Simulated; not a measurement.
# Ba2NiTeO6, PBE +U: a self-consistent calculation at fixed positions

Program: an electronic-structure code (development build), plane waves with its own PAW datasets. The cell is a known structure type with other elements put in, at an estimated volume. It was generated, and needn't be a real material.

## Input

Lengths are in Å, energies in eV and positions fractional. Keys for the starting density, mixing and convergence are left out.

```yaml
crystal:
  lattice:
    - [0.0, 4.098798, 4.098798]
    - [4.098798, 0.0, 4.098798]
    - [4.098798, 4.098798, 0.0]
  atoms:
    - { symbol: Ba, position: [0.25, 0.25, 0.25] }
    - { symbol: Ba, position: [0.75, 0.75, 0.75] }
    - { symbol: Ni, position: [0.0, 0.0, 0.0] }
    - { symbol: Te, position: [0.5, 0.5, 0.5] }
    - { symbol: O, position: [0.73535, 0.26465, 0.26465] }
    - { symbol: O, position: [0.26465, 0.73535, 0.26465] }
    - { symbol: O, position: [0.26465, 0.73535, 0.73535] }
    - { symbol: O, position: [0.73535, 0.26465, 0.73535] }
    - { symbol: O, position: [0.26465, 0.26465, 0.73535] }
    - { symbol: O, position: [0.73535, 0.73535, 0.26465] }
kpoints:
  mp_grid: { grid: [4, 4, 4], shift: [0.0, 0.0, 0.0] }
magnetization:
  spin_polarized: true
scf:
  occupations: { method: fermi_dirac }
hamiltonian:
  pseudopotentials: { kind: paw }
  xc: pbe
  hubbard:
    projectors: all-electron-ortho-atomic
    sites: [{ species: Ni, l: d, u: 2.07, j: 0.66 }]
    double_counting: amf
basis:
  ecutwfc: 420
```

## Result

- Free energy: -28126.8910 eV per cell, -2812.6891 eV per atom (its zero depends on the PAW datasets)
- Energy extrapolated to zero smearing: -28126.8904 eV per cell
- Valence electrons: 90
- k-points at the start of the run: 8
- Spin: collinear
- Total spin moment of the cell: about 2.0 μB

Electrons near each atom are the smooth valence density's integral over a sphere (radii in Å: Ba 1.40, Ni 1.38, Te 1.40, O 0.95). The spheres may overlap, only waves up to 11 Å⁻¹ are summed, and the values aren't ionic charges. The spin moments are the program's own, from other spheres that don't overlap.

| Atom | Electrons | Spin moment, μB |
|---|---|---|
| Ba 1 | 7.39 | 0.00 |
| Ba 2 | 7.39 | 0.00 |
| Ni 3 | 17.11 | 1.68 |
| Te 4 | 15.35 | 0.02 |
| O 5 | 5.73 | 0.04 |
| O 6 | 5.73 | 0.04 |
| O 7 | 5.73 | 0.04 |
| O 8 | 5.73 | 0.04 |
| O 9 | 5.73 | 0.04 |
| O 10 | 5.73 | 0.04 |

Eigenvalues of the Hubbard occupation matrices (spin up; spin down):

- Ni 3 3d: 0.99 0.99 1.00 1.00 1.00; 0.15 0.15 1.00 1.00 1.00

Long-wave Fourier components of the smooth valence density, as the integral over the cell of the density times exp(-iG·r), in electrons:

| h k l | d, Å | Re | Im |
|---|---|---|---|
| 0 0 1 | 4.733 | 0.43 | 0.00 |
| 0 1 0 | 4.733 | 0.43 | 0.00 |
| 1 0 0 | 4.733 | 0.43 | 0.00 |
| 1 1 1 | 4.733 | 0.43 | 0.00 |
| 0 1 1 | 4.099 | 26.1 | 0.00 |
| 1 0 1 | 4.099 | 26.1 | 0.00 |
| 1 1 0 | 4.099 | 26.1 | 0.00 |
| 0 1 -1 | 2.898 | 19.9 | 0.00 |
| 1 0 -1 | 2.898 | 19.9 | 0.00 |
| 1 1 2 | 2.898 | 19.9 | 0.00 |
| 1 2 1 | 2.898 | 19.9 | 0.00 |
| 1 -1 0 | 2.898 | 19.9 | 0.00 |
| 2 1 1 | 2.898 | 19.9 | 0.00 |
| 0 1 2 | 2.472 | 5.15 | 0.00 |

This state isn't known to be the ground state.
